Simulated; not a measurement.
# La2Br2, revPBE: a self-consistent calculation at fixed positions

Program: an electronic-structure code (development build), plane waves with its own PAW datasets. The cell is a known structure type with other elements put in, at an estimated volume. It was generated, and needn't be a real material.

## Input

Lengths are in Å, energies in eV and positions fractional. Keys for the starting density, mixing and convergence are left out.

```yaml
crystal:
  lattice:
    - [4.190656, 0.0, 0.0]
    - [-2.095328, 3.629218, 0.0]
    - [-2.095328, 1.209739, 9.396104]
  atoms:
    - { symbol: La, position: [0.22101, 0.77899, 0.66303] }
    - { symbol: La, position: [0.77899, 0.22101, 0.33697] }
    - { symbol: Br, position: [0.3843, 0.6157, 0.1529] }
    - { symbol: Br, position: [0.6157, 0.3843, 0.8471] }
kpoints:
  mp_grid: { grid: [5, 5, 2], shift: [0.5, 0.5, 0.5] }
magnetization:
  spin_polarized: false
scf:
  occupations: { method: fermi_dirac }
  lower_state_search: "off"
hamiltonian:
  pseudopotentials: { kind: paw }
  xc: revpbe
basis:
  ecutwfc: 420
```

## Result

- Free energy: -18093.9478 eV per cell, -4523.4870 eV per atom (its zero depends on the PAW datasets)
- Energy extrapolated to zero smearing: -18093.8459 eV per cell
- Valence electrons: 36
- k-points at the start of the run: 15
- Spin: not polarised

Electrons near each atom are the smooth valence density's integral over a sphere (radii in Å: La 1.40, Br 1.40). The spheres may overlap, only waves up to 11 Å⁻¹ are summed, and the values aren't ionic charges.

| Atom | Electrons |
|---|---|
| La 1 | 8.19 |
| La 2 | 8.19 |
| Br 3 | 6.16 |
| Br 4 | 6.16 |

Long-wave Fourier components of the smooth valence density, as its integral over the cell times exp(-iG·r), in electrons:

| h k l | d, Å | Re | Im |
|---|---|---|---|
| 0 0 1 | 9.396 | -2.83 | 0.00 |
| 0 0 2 | 4.698 | -9.50 | 0.00 |
| 0 1 0 | 3.599 | -3.84 | 0.00 |
| 1 0 0 | 3.599 | -3.84 | 0.00 |
| 1 -1 -1 | 3.599 | -3.84 | 0.00 |
| 0 1 1 | 3.515 | -8.45 | 0.00 |
| 1 0 -1 | 3.515 | -8.45 | 0.00 |
| 1 -1 0 | 3.515 | -8.45 | 0.00 |
| 0 1 -1 | 3.227 | 0.34 | 0.00 |
| 1 0 1 | 3.227 | 0.34 | 0.00 |
| 1 -1 -2 | 3.227 | 0.34 | 0.00 |
| 0 0 3 | 3.132 | 2.53 | 0.00 |
| 0 1 2 | 3.052 | 11.6 | 0.00 |
| 1 0 -2 | 3.052 | 11.6 | 0.00 |

This state isn't known to be the ground state.
